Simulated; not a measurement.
# OsCaBa2O6, PBEsol +U: a self-consistent calculation at fixed positions

Program: an electronic-structure code (development build), plane waves with its own PAW datasets. The cell is a known structure type with other elements put in, at an estimated volume. It was generated, and needn't be a real material.

## Input

Lengths are in Å, energies in eV and positions fractional. Keys for the starting density, mixing and convergence are left out.

```yaml
crystal:
  lattice:
    - [0.0, 4.17863849, 4.17863849]
    - [4.17863849, 0.0, 4.17863849]
    - [4.17863849, 4.17863849, 0.0]
  symmetry: { detect: false, time_reversal: true }
  atoms:
    - { symbol: Os, position: [0.0, 0.0, 0.0], spin: 2.0 }
    - { symbol: Ca, position: [0.5, 0.5, 0.5] }
    - { symbol: Ba, position: [0.25, 0.25, 0.25] }
    - { symbol: Ba, position: [0.75, 0.75, 0.75] }
    - { symbol: O, position: [0.772816134, 0.227183866, 0.227183866] }
    - { symbol: O, position: [0.227183866, 0.772816134, 0.772816134] }
    - { symbol: O, position: [0.227183866, 0.772816134, 0.227183866] }
    - { symbol: O, position: [0.772816134, 0.227183866, 0.772816134] }
    - { symbol: O, position: [0.227183866, 0.227183866, 0.772816134] }
    - { symbol: O, position: [0.772816134, 0.772816134, 0.227183866] }
kpoints:
  mp_grid: { grid: [4, 4, 4], shift: [0.0, 0.0, 0.0] }
magnetization:
  spin_polarized: true
scf:
  occupations: { method: gaussian, width: 0.0192 }
hamiltonian:
  pseudopotentials: { kind: paw }
  xc: pbesol
  hubbard:
    projectors: all-electron-ortho-atomic
    sites: [{ species: Os, l: d, u_eff: 3.47 }]
basis:
  ecutwfc: 420
```

## Result

- Free energy: -28139.7571 eV per cell, -2813.9757 eV per atom (its zero depends on the PAW datasets)
- Energy extrapolated to zero smearing: -28139.7568 eV per cell
- Valence electrons: 82
- k-points at the start of the run: 36
- Spin: collinear
- Total spin moment of the cell: about 2.0 μB

Electrons near each atom are the smooth valence density's integral over a sphere (radii in Å: Os 1.40, Ca 1.40, Ba 1.40, O 0.95). The spheres may overlap, only waves up to 11 Å⁻¹ are summed, and the values aren't ionic charges. The spin moments are the program's own, from other spheres that don't overlap.

| Atom | Electrons | Spin moment, μB |
|---|---|---|
| Os 1 | 16.07 | 0.90 |
| Ca 2 | 8.81 | 0.01 |
| Ba 3 | 7.35 | 0.01 |
| Ba 4 | 7.35 | 0.01 |
| O 5 | 5.70 | 0.05 |
| O 6 | 5.70 | 0.05 |
| O 7 | 5.70 | 0.05 |
| O 8 | 5.70 | 0.05 |
| O 9 | 5.70 | 0.05 |
| O 10 | 5.70 | 0.05 |

Eigenvalues of the Hubbard occupation matrices (spin up; spin down):

- Os 1 5d: 0.48 0.48 0.75 0.91 0.91; 0.41 0.41 0.43 0.46 0.46

Long-wave Fourier components of the smooth valence density, as its integral over the cell times exp(-iG·r), in electrons:

| h k l | d, Å | Re | Im |
|---|---|---|---|
| 0 0 1 | 4.825 | 9.30 | 0.00 |
| 0 1 0 | 4.825 | 9.30 | 0.00 |
| 1 0 0 | 4.825 | 9.30 | 0.00 |
| 1 1 1 | 4.825 | 9.30 | 0.00 |
| 0 1 1 | 4.179 | 18.5 | 0.00 |
| 1 0 1 | 4.179 | 18.5 | 0.00 |
| 1 1 0 | 4.179 | 18.5 | 0.00 |
| 0 1 -1 | 2.955 | 12.7 | 0.00 |
| 1 0 -1 | 2.955 | 12.7 | 0.00 |
| 1 1 2 | 2.955 | 12.7 | 0.00 |
| 1 2 1 | 2.955 | 12.7 | 0.00 |
| 1 -1 0 | 2.955 | 12.7 | 0.00 |
| 2 1 1 | 2.955 | 12.7 | 0.00 |
| 0 1 2 | 2.520 | 1.37 | 0.00 |

This state isn't known to be the ground state.
